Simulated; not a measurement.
# Y3Te3Cd4Br4, a composed functional: a self-consistent calculation at fixed positions

Program: an electronic-structure code (development build), plane waves with its own PAW datasets. The cell is a stack of two films. It was generated, and needn't be a real material.

## Input

Lengths are in Å, energies in eV and positions fractional. Keys for the starting density, mixing and convergence are left out.

```yaml
crystal:
  lattice:
    - [4.102183, 0.011123, -0.001192]
    - [2.060724, 3.546604, -0.007236]
    - [-0.006981, -0.044888, 23.994334]
  atoms:
    - { symbol: "Y", position: [0.47772, 0.407119, 0.043252] }
    - { symbol: "Y", position: [0.79038, 0.727053, 0.186897] }
    - { symbol: "Y", position: [0.228559, 0.02205, 0.352066] }
    - { symbol: Te, position: [0.166246, 0.037305, 0.110469] }
    - { symbol: Te, position: [0.550855, 0.356438, 0.27107] }
    - { symbol: Te, position: [0.83637, 0.769536, 0.424522] }
    - { symbol: Cd, position: [0.555906, 0.969326, 0.573538] }
    - { symbol: Cd, position: [0.801375, 0.249576, 0.69824] }
    - { symbol: Cd, position: [0.205835, 0.668517, 0.831986] }
    - { symbol: Cd, position: [0.574023, 0.98731, 0.949825] }
    - { symbol: Br, position: [0.807804, 0.321087, 0.512141] }
    - { symbol: Br, position: [0.170191, 0.712277, 0.627554] }
    - { symbol: Br, position: [0.448317, 0.998841, 0.758547] }
    - { symbol: Br, position: [0.822573, 0.324817, 0.888003] }
kpoints:
  mp_grid: { grid: [5, 5, 1], shift: [0.5, 0.5, 0.0] }
magnetization:
  spin_polarized: false
scf:
  occupations: { method: fermi_dirac }
  lower_state_search: "off"
hamiltonian:
  pseudopotentials: { kind: paw }
  xc: { exchange: r2scan, correlation: pbe }
basis:
  ecutwfc: 500
```

## Result

- Free energy: -76809.9584 eV per cell, -5486.4256 eV per atom (its zero depends on the PAW datasets)
- Energy extrapolated to zero smearing: -76809.8796 eV per cell
- Valence electrons: 189
- k-points at the start of the run: 13
- Spin: not polarised

Electrons near each atom are the smooth valence density's integral over a sphere (radii in Å: Y 1.40, Te 1.40, Cd 1.40, Br 1.40). The spheres may overlap, only waves up to 11 Å⁻¹ are summed, and the values aren't ionic charges.

| Atom | Electrons |
|---|---|
| Y 1 | 8.97 |
| Y 2 | 8.89 |
| Y 3 | 8.90 |
| Te 4 | 14.46 |
| Te 5 | 14.35 |
| Te 6 | 14.34 |
| Cd 7 | 18.74 |
| Cd 8 | 18.81 |
| Cd 9 | 18.79 |
| Cd 10 | 18.85 |
| Br 11 | 6.23 |
| Br 12 | 6.31 |
| Br 13 | 6.23 |
| Br 14 | 6.30 |

Long-wave Fourier components of the smooth valence density, as its integral over the cell times exp(-iG·r), in electrons:

| h k l | d, Å | Re | Im |
|---|---|---|---|
| 0 0 1 | 23.994 | 2.62 | 13.2 |
| 0 0 2 | 11.997 | -1.57 | -0.89 |
| 0 0 3 | 7.998 | 1.79 | 6.63 |
| 0 0 4 | 5.999 | -11.8 | -1.91 |
| 0 0 5 | 4.799 | -2.40 | 3.62 |
| 0 0 6 | 3.999 | -15.3 | 0.94 |
| 1 1 0 | 3.558 | 2.21 | 10.4 |
| 1 0 0 | 3.541 | -20.2 | 16.3 |
| 0 1 0 | 3.541 | 26.8 | 0.73 |
| 1 1 -1 | 3.521 | 15.2 | -7.30 |
| 1 1 1 | 3.518 | 1.51 | 11.0 |
| 0 1 -1 | 3.505 | -2.51 | -5.74 |
| 1 0 1 | 3.504 | -8.43 | -18.7 |
| 1 0 -1 | 3.503 | -4.20 | -19.5 |

This state isn't known to be the ground state.
